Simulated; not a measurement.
# TmGa3, PBE: a self-consistent calculation at fixed positions

Program: an electronic-structure code (development build), plane waves with its own PAW datasets. The cell is a known structure type with other elements put in, at an estimated volume. It was generated, and needn't be a real material.

## Input

Lengths are in Å, energies in eV and positions fractional. Keys for the starting density, mixing and convergence are left out.

```yaml
crystal:
  lattice:
    - [4.194126, 0.0, 0.0]
    - [0.0, 4.194126, 0.0]
    - [0.0, 0.0, 4.194126]
  atoms:
    - { symbol: Tm, position: [0.0, 0.0, 0.0] }
    - { symbol: Ga, position: [0.0, 0.5, 0.5] }
    - { symbol: Ga, position: [0.5, 0.0, 0.5] }
    - { symbol: Ga, position: [0.5, 0.5, 0.0] }
kpoints:
  mp_grid: { grid: [4, 4, 4], shift: [0.0, 0.0, 0.0] }
magnetization:
  spin_polarized: false
scf:
  occupations: { method: fermi_dirac }
  lower_state_search: "off"
hamiltonian:
  pseudopotentials: { kind: paw }
  xc: pbe
basis:
  ecutwfc: 420
```

## Result

- Free energy: -24262.3726 eV per cell, -6065.5932 eV per atom (its zero depends on the PAW datasets)
- Energy extrapolated to zero smearing: -24262.2011 eV per cell
- Valence electrons: 62
- k-points at the start of the run: 10
- Spin: not polarised

Electrons near each atom are the smooth valence density's integral over a sphere (radii in Å: Tm 1.40, Ga 1.40). The spheres may overlap, only waves up to 11 Å⁻¹ are summed, and the values aren't ionic charges.

| Atom | Electrons |
|---|---|
| Tm 1 | 21.02 |
| Ga 2 | 11.99 |
| Ga 3 | 11.99 |
| Ga 4 | 11.99 |

Long-wave Fourier components of the smooth valence density, as its integral over the cell times exp(-iG·r), in electrons:

| h k l | d, Å | Re | Im |
|---|---|---|---|
| 0 0 1 | 4.194 | 7.95 | 0.00 |
| 0 1 0 | 4.194 | 7.95 | 0.00 |
| 1 0 0 | 4.194 | 7.95 | 0.00 |
| 0 1 1 | 2.966 | 6.58 | 0.00 |
| 0 1 -1 | 2.966 | 6.58 | 0.00 |
| 1 0 1 | 2.966 | 6.58 | 0.00 |
| 1 0 -1 | 2.966 | 6.58 | 0.00 |
| 1 1 0 | 2.966 | 6.58 | 0.00 |
| 1 -1 0 | 2.966 | 6.58 | 0.00 |
| 1 1 1 | 2.421 | 37.4 | 0.00 |
| 1 1 -1 | 2.421 | 37.4 | 0.00 |
| 1 -1 1 | 2.421 | 37.4 | 0.00 |
| 1 -1 -1 | 2.421 | 37.4 | 0.00 |
| 0 0 2 | 2.097 | 33.6 | 0.00 |

This state isn't known to be the ground state.
